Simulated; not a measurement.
# Rh4Y2, a composed functional: a self-consistent calculation at fixed positions

Program: an electronic-structure code (development build), plane waves with its own PAW datasets. The cell is a slab in vacuum. It was generated, and needn't be a real material.

## Input

Lengths are in Å, energies in eV and positions fractional. Keys for the starting density, mixing and convergence are left out.

```yaml
crystal:
  lattice:
    - [5.29345, 0.0, 0.0]
    - [2.638177, -4.603695, 0.0]
    - [0.0, 0.0, 19.64407025]
  atoms:
    - { symbol: Rh, position: [0.681717, 0.698697, 0.43882723] }
    - { symbol: Rh, position: [0.859483, 0.829894, 0.54109746] }
    - { symbol: Rh, position: [0.202789, 0.691726, 0.43270055] }
    - { symbol: Rh, position: [0.677166, 0.227626, 0.43778434] }
    - { symbol: "Y", position: [0.186024, 0.203858, 0.51383737] }
    - { symbol: "Y", position: [0.482113, 0.564484, 0.56729945] }
kpoints:
  mp_grid: { grid: [4, 4, 1], shift: [0.5, 0.5, 0.0] }
magnetization:
  spin_polarized: false
scf:
  occupations: { method: fermi_dirac }
  lower_state_search: "off"
hamiltonian:
  pseudopotentials: { kind: paw }
  xc:
    exchange: { pbe: { weight: 1.0, kappa: 1.103, mu: 0.1301 } }
    correlation: pbe
efield:
  axis: 3
  dipole_correction: true
basis:
  ecutwfc: 420
```

## Result

- Free energy: -32932.2270 eV per cell, -5488.7045 eV per atom (its zero depends on the PAW datasets)
- Energy extrapolated to zero smearing: -32932.0864 eV per cell
- Valence electrons: 90
- k-points at the start of the run: 8
- Spin: not polarised

Electrons near each atom are the smooth valence density's integral over a sphere (radii in Å: Rh 1.40, Y 1.40). The spheres may overlap, only waves up to 11 Å⁻¹ are summed, and the values aren't ionic charges.

| Atom | Electrons |
|---|---|
| Rh 1 | 16.30 |
| Rh 2 | 16.24 |
| Rh 3 | 16.21 |
| Rh 4 | 16.22 |
| Y 5 | 8.91 |
| Y 6 | 8.92 |

Long-wave Fourier components of the smooth valence density, as its integral over the cell times exp(-iG·r), in electrons:

| h k l | d, Å | Re | Im |
|---|---|---|---|
| 0 0 1 | 19.644 | -83.2 | -10.0 |
| 0 0 2 | 9.822 | 64.7 | 17.6 |
| 0 0 3 | 6.548 | -39.3 | -20.9 |
| 0 0 4 | 4.911 | 13.0 | 19.5 |
| 0 1 0 | 4.604 | -5.43 | 20.1 |
| 1 0 0 | 4.593 | -3.45 | 14.6 |
| 1 1 0 | 4.585 | 8.26 | 12.7 |
| 0 1 1 | 4.482 | 5.65 | -16.2 |
| 0 1 -1 | 4.482 | 3.22 | -20.3 |
| 1 0 1 | 4.472 | 4.71 | -11.2 |
| 1 0 -1 | 4.472 | 0.48 | -15.8 |
| 1 1 1 | 4.465 | -5.91 | -15.6 |
| 1 1 -1 | 4.465 | -7.59 | -7.76 |
| 0 1 2 | 4.168 | -3.71 | 9.35 |

This state isn't known to be the ground state.
